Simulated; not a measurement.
# SeZn, a composed functional: a self-consistent calculation at fixed positions

Program: an electronic-structure code (development build), plane waves with its own PAW datasets. The cell matches entry 1539324 of the Crystallography Open Database, at 1.038 times its volume per atom.

## Input

Lengths are in Å, energies in eV and positions fractional. Keys for the starting density, mixing and convergence are left out.

```yaml
crystal:
  lattice:
    - [0.0, 2.86042299, 2.86042299]
    - [2.86042299, 0.0, 2.86042299]
    - [2.86042299, 2.86042299, 0.0]
  atoms:
    - { symbol: Se, position: [0.0, 0.0, 0.0] }
    - { symbol: Zn, position: [0.25, 0.25, 0.25] }
kpoints:
  mp_grid: { grid: [5, 5, 5], shift: [0.0, 0.0, 0.0] }
magnetization:
  spin_polarized: false
scf:
  occupations: { method: fermi_dirac }
  lower_state_search: "off"
hamiltonian:
  pseudopotentials: { kind: paw }
  xc: { exchange: rpbe, correlation: pbe }
basis:
  ecutwfc: 420
```

## Result

- Free energy: -8800.9965 eV per cell, -4400.4983 eV per atom (its zero depends on the PAW datasets)
- Energy extrapolated to zero smearing: -8800.9965 eV per cell
- Valence electrons: 28
- k-points at the start of the run: 10
- Spin: not polarised

Electrons near each atom are the smooth valence density's integral over a sphere (radii in Å: Se 1.40, Zn 1.40). The spheres may overlap, only waves up to 11 Å⁻¹ are summed, and the values aren't ionic charges.

| Atom | Electrons |
|---|---|
| Se 1 | 15.14 |
| Zn 2 | 11.28 |

Long-wave Fourier components of the smooth valence density, as its integral over the cell times exp(-iG·r), in electrons:

| h k l | d, Å | Re | Im |
|---|---|---|---|
| 0 0 1 | 3.303 | 11.6 | -8.83 |
| 0 1 0 | 3.303 | 11.6 | -8.83 |
| 1 0 0 | 3.303 | 11.6 | -8.83 |
| 1 1 1 | 3.303 | 11.6 | 8.83 |
| 0 1 1 | 2.860 | 2.36 | 0.00 |
| 1 0 1 | 2.860 | 2.36 | 0.00 |
| 1 1 0 | 2.860 | 2.36 | 0.00 |
| 0 1 -1 | 2.023 | 14.3 | 0.00 |
| 1 0 -1 | 2.023 | 14.3 | 0.00 |
| 1 1 2 | 2.023 | 14.3 | 0.00 |
| 1 2 1 | 2.023 | 14.3 | 0.00 |
| 1 -1 0 | 2.023 | 14.3 | 0.00 |
| 2 1 1 | 2.023 | 14.3 | 0.00 |
| 1 1 -1 | 1.725 | 6.59 | -5.59 |

This state isn't known to be the ground state.
